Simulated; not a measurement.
# Ir2B2Ba, PBE: a self-consistent calculation at fixed positions

Program: an electronic-structure code (development build), plane waves with its own PAW datasets. The cell is strained, with displaced atoms. It was generated, and needn't be a real material.

## Input

Lengths are in Å, energies in eV and positions fractional. Keys for the starting density, mixing and convergence are left out.

```yaml
crystal:
  lattice:
    - [0.008468, 3.958005, 0.002039]
    - [3.996527, 0.008468, -0.013086]
    - [2.021465, 1.98028, -5.747997]
  atoms:
    - { symbol: Ir, position: [0.758544, 0.249878, 0.50004] }
    - { symbol: Ir, position: [0.246165, 0.749147, 0.507099] }
    - { symbol: B, position: [0.378267, 0.378264, 0.251203] }
    - { symbol: B, position: [0.631148, 0.636354, 0.745357] }
    - { symbol: Ba, position: [0.005031, 0.008689, 0.005247] }
kpoints:
  mp_grid: { grid: [5, 5, 3], shift: [0.5, 0.0, 0.0] }
magnetization:
  spin_polarized: false
scf:
  occupations: { method: fermi_dirac }
  lower_state_search: "off"
hamiltonian:
  pseudopotentials: { kind: paw }
  xc: pbe
basis:
  ecutwfc: 420
```

## Result

- Free energy: -30131.2930 eV per cell, -6026.2586 eV per atom (its zero depends on the PAW datasets)
- Energy extrapolated to zero smearing: -30131.2391 eV per cell
- Valence electrons: 50
- k-points at the start of the run: 38
- Spin: not polarised

Electrons near each atom are the smooth valence density's integral over a sphere (radii in Å: Ir 1.40, B 1.15, Ba 1.40). The spheres may overlap, only waves up to 11 Å⁻¹ are summed, and the values aren't ionic charges.

| Atom | Electrons |
|---|---|
| Ir 1 | 15.83 |
| Ir 2 | 15.83 |
| B 3 | 2.40 |
| B 4 | 2.44 |
| Ba 5 | 7.42 |

Long-wave Fourier components of the smooth valence density, as its integral over the cell times exp(-iG·r), in electrons:

| h k l | d, Å | Re | Im |
|---|---|---|---|
| 0 0 1 | 5.742 | -22.0 | 0.41 |
| 0 1 1 | 3.782 | 1.84 | -0.33 |
| 0 1 0 | 3.767 | 2.35 | -0.16 |
| 1 0 0 | 3.743 | 3.28 | -0.10 |
| 1 0 1 | 3.741 | 1.94 | -0.25 |
| 0 0 2 | 2.871 | 19.5 | -1.11 |
| 1 1 1 | 2.818 | -13.2 | 0.12 |
| 1 -1 0 | 2.806 | -13.1 | 0.44 |
| 0 1 2 | 2.774 | 5.22 | -0.41 |
| 0 1 -1 | 2.756 | 4.89 | -0.14 |
| 1 0 -1 | 2.753 | 3.30 | -0.07 |
| 1 0 2 | 2.750 | 4.29 | -0.28 |
| 1 1 2 | 2.534 | 18.7 | -1.28 |
| 1 -1 -1 | 2.527 | 18.6 | 0.20 |

This state isn't known to be the ground state.
